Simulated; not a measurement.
# Ga4Ir3Gd2, PBE: a self-consistent calculation at fixed positions

Program: an electronic-structure code (development build), plane waves with its own PAW datasets. The cell is a crystal's, with a point defect. It was generated, and needn't be a real material.

## Input

Lengths are in Å, energies in eV and positions fractional. Keys for the starting density, mixing and convergence are left out.

```yaml
crystal:
  lattice:
    - [-0.066921, 5.086431, 3.178693]
    - [0.026871, -5.062776, 3.141061]
    - [5.831928, -0.066292, -3.196877]
  atoms:
    - { symbol: Ga, position: [0.681884, 0.817777, 0.280303] }
    - { symbol: Ga, position: [0.065348, 0.452558, 0.231869] }
    - { symbol: Ga, position: [0.30801, 0.173778, 0.738203] }
    - { symbol: Ga, position: [0.933839, 0.546223, 0.735743] }
    - { symbol: Ir, position: [0.995414, 0.752143, 0.483873] }
    - { symbol: Ir, position: [0.238596, 0.4919, 0.00566] }
    - { symbol: Ir, position: [0.02391, 0.238296, 0.493924] }
    - { symbol: Gd, position: [0.36956, 0.112871, 0.256789] }
    - { symbol: Gd, position: [0.636878, 0.887897, 0.749112] }
kpoints:
  mp_grid: { grid: [4, 4, 3], shift: [0.5, 0.0, 0.5] }
magnetization:
  spin_polarized: false
scf:
  occupations: { method: fermi_dirac }
  lower_state_search: "off"
hamiltonian:
  pseudopotentials: { kind: paw }
  xc: pbe
basis:
  ecutwfc: 420
```

## Result

- Free energy: -69589.5521 eV per cell, -7732.1725 eV per atom (its zero depends on the PAW datasets)
- Energy extrapolated to zero smearing: -69588.6298 eV per cell
- Valence electrons: 139
- k-points at the start of the run: 24
- Spin: not polarised

Electrons near each atom are the smooth valence density's integral over a sphere (radii in Å: Ga 1.40, Ir 1.40, Gd 1.40). The spheres may overlap, only waves up to 11 Å⁻¹ are summed, and the values aren't ionic charges.

| Atom | Electrons |
|---|---|
| Ga 1 | 13.11 |
| Ga 2 | 13.07 |
| Ga 3 | 12.83 |
| Ga 4 | 12.48 |
| Ir 5 | 16.40 |
| Ir 6 | 16.44 |
| Ir 7 | 16.38 |
| Gd 8 | 15.76 |
| Gd 9 | 15.77 |

Long-wave Fourier components of the smooth valence density, as its integral over the cell times exp(-iG·r), in electrons:

| h k l | d, Å | Re | Im |
|---|---|---|---|
| 0 0 1 | 5.811 | -18.1 | -2.41 |
| 1 -1 0 | 5.074 | 0.49 | 13.8 |
| 1 0 -1 | 4.922 | -14.3 | -12.9 |
| 0 1 -1 | 4.859 | -12.9 | -3.23 |
| 0 1 0 | 4.856 | -2.65 | -0.55 |
| 1 0 0 | 4.846 | 21.2 | -15.3 |
| 1 -1 -1 | 3.857 | -8.52 | 13.0 |
| 1 -1 1 | 3.787 | -2.31 | 13.7 |
| 1 0 -2 | 3.175 | 30.9 | -9.35 |
| 1 1 -1 | 3.160 | 1.02 | 10.6 |
| 0 1 -2 | 3.138 | -11.5 | -6.30 |
| 0 1 1 | 3.136 | -15.5 | -0.90 |
| 1 0 1 | 3.114 | -25.3 | -11.2 |
| 2 -1 -1 | 2.913 | -27.2 | 3.72 |

This state isn't known to be the ground state.
